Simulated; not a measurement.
# NaBa2ReO6, PBE: a self-consistent calculation at fixed positions

Program: an electronic-structure code (development build), plane waves with its own PAW datasets. The cell is strained, with displaced atoms. It was generated, and needn't be a real material.

## Input

Lengths are in Å, energies in eV and positions fractional. Keys for the starting density, mixing and convergence are left out.

```yaml
crystal:
  lattice:
    - [-0.032446, 4.20609, 4.142047]
    - [4.156302, -0.023406, 4.133007]
    - [4.153061, 4.193809, -0.020165]
  atoms:
    - { symbol: Na, position: [0.510325, 0.497742, 0.490743] }
    - { symbol: Ba, position: [0.252286, 0.254898, 0.259182] }
    - { symbol: Ba, position: [0.738852, 0.732524, 0.757107] }
    - { symbol: Re, position: [0.001239, 0.984968, 0.998328] }
    - { symbol: O, position: [0.787554, 0.227133, 0.217173] }
    - { symbol: O, position: [0.235259, 0.784968, 0.221304] }
    - { symbol: O, position: [0.228256, 0.781752, 0.75994] }
    - { symbol: O, position: [0.786797, 0.22488, 0.750967] }
    - { symbol: O, position: [0.238491, 0.220735, 0.768861] }
    - { symbol: O, position: [0.783941, 0.778694, 0.208883] }
kpoints:
  mp_grid: { grid: [4, 4, 4], shift: [0.5, 0.5, 0.0] }
magnetization:
  spin_polarized: false
scf:
  occupations: { method: fermi_dirac }
  lower_state_search: "off"
hamiltonian:
  pseudopotentials: { kind: paw }
  xc: pbe
basis:
  ecutwfc: 420
```

## Result

- Free energy: -27666.1239 eV per cell, -2766.6124 eV per atom (its zero depends on the PAW datasets)
- Energy extrapolated to zero smearing: -27666.1239 eV per cell
- Valence electrons: 80
- k-points at the start of the run: 32
- Spin: not polarised

Electrons near each atom are the smooth valence density's integral over a sphere (radii in Å: Na 1.40, Ba 1.40, Re 1.40, O 0.95). The spheres may overlap, only waves up to 11 Å⁻¹ are summed, and the values aren't ionic charges.

| Atom | Electrons |
|---|---|
| Na 1 | 8.62 |
| Ba 2 | 7.35 |
| Ba 3 | 7.35 |
| Re 4 | 15.02 |
| O 5 | 5.69 |
| O 6 | 5.68 |
| O 7 | 5.74 |
| O 8 | 5.68 |
| O 9 | 5.68 |
| O 10 | 5.81 |

Long-wave Fourier components of the smooth valence density, as its integral over the cell times exp(-iG·r), in electrons:

| h k l | d, Å | Re | Im |
|---|---|---|---|
| 1 0 0 | 4.843 | 8.29 | 0.00 |
| 0 1 0 | 4.829 | 8.43 | 0.64 |
| 0 0 1 | 4.825 | 7.89 | 0.09 |
| 1 1 1 | 4.793 | 8.35 | 0.89 |
| 1 0 1 | 4.212 | 17.8 | 0.28 |
| 0 1 1 | 4.171 | 17.9 | 2.66 |
| 1 1 0 | 4.147 | 18.1 | -1.41 |
| 1 -1 0 | 2.976 | 13.3 | -1.55 |
| 0 1 -1 | 2.959 | 13.1 | 1.66 |
| 1 0 -1 | 2.951 | 13.0 | 0.39 |
| 2 1 1 | 2.951 | 12.6 | 1.43 |
| 1 1 2 | 2.951 | 12.4 | 0.45 |
| 1 2 1 | 2.931 | 12.5 | 1.85 |
| 1 -1 1 | 2.540 | 0.55 | -0.57 |

This state isn't known to be the ground state.
